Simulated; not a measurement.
# Sn, PBE: a self-consistent calculation at fixed positions

Program: an electronic-structure code (development build), plane waves with its own PAW datasets. The system is an isolated atom, molecule or cluster in a periodic box.

## Input

Lengths are in Å, energies in eV and positions fractional. Keys for the starting density, mixing and convergence are left out.

```yaml
crystal:
  lattice:
    - [6.943829, 0.0, 0.0]
    - [0.0, 9.517659, 0.0]
    - [0.0, 0.0, 5.405671]
  atoms:
    - { symbol: Sn, position: [0.552755, 0.482623, 0.567953] }
kpoints:
  mp_grid: { grid: [1, 1, 1], shift: [0.0, 0.0, 0.0] }
magnetization:
  spin_polarized: false
scf:
  occupations: { method: fermi_dirac }
  lower_state_search: "off"
hamiltonian:
  pseudopotentials: { kind: paw }
  xc: pbe
basis:
  ecutwfc: 420
```

## Result

- Free energy: -6020.7432 eV per cell, -6020.7432 eV per atom (its zero depends on the PAW datasets)
- Energy extrapolated to zero smearing: -6020.5889 eV per cell
- Valence electrons: 14
- k-points at the start of the run: 1
- Spin: not polarised

Electrons near each atom are the smooth valence density's integral over a sphere (radii in Å: Sn 1.40). The spheres may overlap, only waves up to 11 Å⁻¹ are summed, and the values aren't ionic charges.

| Atom | Electrons |
|---|---|
| Sn 1 | 11.94 |

Long-wave Fourier components of the smooth valence density, as its integral over the cell times exp(-iG·r), in electrons:

| h k l | d, Å | Re | Im |
|---|---|---|---|
| 0 1 0 | 9.518 | -12.8 | -1.41 |
| 1 0 0 | 6.944 | -11.6 | 3.98 |
| 1 1 0 | 5.610 | 11.2 | -2.52 |
| 1 -1 0 | 5.610 | 10.3 | -4.88 |
| 0 0 1 | 5.406 | -10.6 | 4.80 |
| 0 2 0 | 4.759 | 10.3 | 2.29 |
| 0 1 1 | 4.700 | 10.4 | -3.41 |
| 0 1 -1 | 4.700 | 9.37 | 5.57 |
| 1 0 1 | 4.266 | 7.56 | -7.16 |
| 1 0 -1 | 4.266 | 10.4 | 0.99 |
| 1 2 0 | 3.925 | -9.55 | 1.09 |
| 1 -2 0 | 3.925 | -8.20 | 5.02 |
| 1 1 1 | 3.893 | -7.84 | 5.96 |
| 1 1 -1 | 3.893 | -9.64 | -2.00 |

This state isn't known to be the ground state.
